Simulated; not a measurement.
# F6Cr2K2, BLYP: a self-consistent calculation at fixed positions

Program: an electronic-structure code (development build), plane waves with its own PAW datasets. The cell is strained, with displaced atoms. It was generated, and needn't be a real material.

## Input

Lengths are in Å, energies in eV and positions fractional. Keys for the starting density, mixing and convergence are left out.

```yaml
crystal:
  lattice:
    - [-3.186169, 2.967241, 4.066123]
    - [3.252145, -3.111137, 4.224464]
    - [3.100732, 3.0257, -4.174688]
  atoms:
    - { symbol: F, position: [0.75716, 0.25338, 0.496014] }
    - { symbol: F, position: [0.257496, 0.741301, 0.518006] }
    - { symbol: Cr, position: [0.516179, 0.012546, 0.532772] }
    - { symbol: Cr, position: [0.987182, 0.474156, 0.548397] }
    - { symbol: K, position: [0.255566, 0.27355, 0.021853] }
    - { symbol: K, position: [0.711239, 0.745862, 0.939656] }
    - { symbol: F, position: [0.752406, 0.231637, 0.962743] }
    - { symbol: F, position: [0.176454, 0.264939, 0.458398] }
    - { symbol: F, position: [0.292775, 0.793391, 0.04907] }
    - { symbol: F, position: [0.657807, 0.745698, 0.487265] }
kpoints:
  mp_grid: { grid: [4, 4, 4], shift: [0.0, 0.0, 0.0] }
magnetization:
  spin_polarized: false
scf:
  occupations: { method: fermi_dirac, width: 0.029 }
  lower_state_search: "off"
hamiltonian:
  pseudopotentials: { kind: paw }
  xc: blyp
total_charge: -1
basis:
  ecutwfc: 420
```

## Result

- Free energy: -14715.8369 eV per cell, -1471.5837 eV per atom (its zero depends on the PAW datasets)
- Energy extrapolated to zero smearing: -14715.8019 eV per cell
- Valence electrons: 89
- k-points at the start of the run: 36
- Spin: not polarised

Electrons near each atom are the smooth valence density's integral over a sphere (radii in Å: F 0.96, Cr 1.40, K 1.40). The spheres may overlap, only waves up to 11 Å⁻¹ are summed, and the values aren't ionic charges.

| Atom | Electrons |
|---|---|
| F 1 | 6.85 |
| F 2 | 6.70 |
| Cr 3 | 13.88 |
| Cr 4 | 14.39 |
| K 5 | 7.86 |
| K 6 | 7.87 |
| F 7 | 6.75 |
| F 8 | 6.75 |
| F 9 | 6.71 |
| F 10 | 6.75 |

Long-wave Fourier components of the smooth valence density, as its integral over the cell times exp(-iG·r), in electrons:

| h k l | d, Å | Re | Im |
|---|---|---|---|
| 0 1 0 | 5.077 | 0.09 | -2.85 |
| 1 0 -1 | 5.004 | 5.22 | -2.72 |
| 0 1 -1 | 4.937 | 3.41 | 2.97 |
| 1 0 0 | 4.775 | -4.09 | 1.67 |
| 1 -1 0 | 4.417 | -24.2 | 11.6 |
| 0 0 1 | 4.299 | -22.1 | 5.12 |
| 1 1 -1 | 4.143 | 19.5 | 8.40 |
| 1 -1 -1 | 3.175 | 19.7 | 0.30 |
| 0 2 -1 | 3.078 | -16.7 | -3.98 |
| 1 1 -2 | 3.006 | -13.8 | -9.79 |
| 1 -1 1 | 2.994 | 18.8 | -10.4 |
| 2 0 -1 | 2.969 | -20.5 | 5.25 |
| 1 1 0 | 2.961 | -16.6 | -8.74 |
| 1 -2 0 | 2.710 | -2.98 | -3.21 |

This state isn't known to be the ground state.
